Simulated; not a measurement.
# TmRu2Si2, a composed functional: a self-consistent calculation at fixed positions

Program: an electronic-structure code (development build), plane waves with its own PAW datasets. The cell is a known structure type with other elements put in, then strained and with its atoms displaced. It was generated, and needn't be a real material.

## Input

Lengths are in Å, energies in eV and positions fractional. Keys for the starting density, mixing and convergence are left out.

```yaml
crystal:
  lattice:
    - [-0.026729, 4.188954, -0.013759]
    - [4.262137, -0.026729, -0.009546]
    - [2.128833, 2.097153, -4.747395]
  atoms:
    - { symbol: Tm, position: [0.979534, 0.008234, 0.010221] }
    - { symbol: Ru, position: [0.754409, 0.27367, 0.492539] }
    - { symbol: Ru, position: [0.26543, 0.758027, 0.507775] }
    - { symbol: Si, position: [0.35558, 0.361433, 0.253998] }
    - { symbol: Si, position: [0.640876, 0.639937, 0.737017] }
kpoints:
  mp_grid: { grid: [3, 3, 2], shift: [0, 0, 0] }
magnetization:
  spin_polarized: false
scf:
  occupations: { method: fermi_dirac }
hamiltonian:
  pseudopotentials: { kind: paw }
  xc:
    exchange: pbe
    correlation: pbe
    exx: { coeff: 0.32, omega: 0.332 }
basis:
  ecutwfc: 420
```

## Result

The hybrid ran on the mesh above. Its free energy and density were then corrected to a 5×5×4 mesh, by adding the change that a PBE run showed between the two meshes.

- Free energy: -25947.8849 eV per cell, -5189.5770 eV per atom (its zero depends on the PAW datasets)
- Valence electrons: 63
- k-points at the start of the run: 10
- Spin: not polarised

Electrons near each atom are the smooth valence density's integral over a sphere (radii in Å: Tm 1.40, Ru 1.40, Si 1.40). The spheres may overlap, only waves up to 11 Å⁻¹ are summed, and the values aren't ionic charges.

| Atom | Electrons |
|---|---|
| Tm 1 | 20.64 |
| Ru 2 | 15.46 |
| Ru 3 | 15.47 |
| Si 4 | 3.89 |
| Si 5 | 3.92 |

Long-wave Fourier components of the smooth valence density, as the integral over the cell of the density times exp(-iG·r), in electrons:

| h k l | d, Å | Re | Im |
|---|---|---|---|
| 0 0 1 | 4.736 | -7.20 | -1.22 |
| 0 1 1 | 3.893 | 14.9 | -2.12 |
| 0 1 0 | 3.880 | 14.1 | -0.79 |
| 1 0 1 | 3.840 | 16.8 | 0.91 |
| 1 0 0 | 3.821 | 14.4 | 2.30 |
| 1 -1 0 | 3.006 | -1.87 | 2.12 |
| 1 1 1 | 2.969 | -1.41 | 3.44 |
| 0 1 2 | 2.542 | 15.4 | -2.54 |
| 1 -1 1 | 2.540 | 29.9 | 2.21 |
| 1 -1 -1 | 2.536 | 29.6 | 3.99 |
| 0 1 -1 | 2.531 | 16.4 | -0.01 |
| 1 0 2 | 2.529 | 12.7 | 0.19 |
| 1 1 2 | 2.524 | 29.7 | -3.34 |
| 1 0 -1 | 2.513 | 14.3 | 2.67 |

This state isn't known to be the ground state. Spin polarisation was switched off, and a magnetic state may lie much lower.
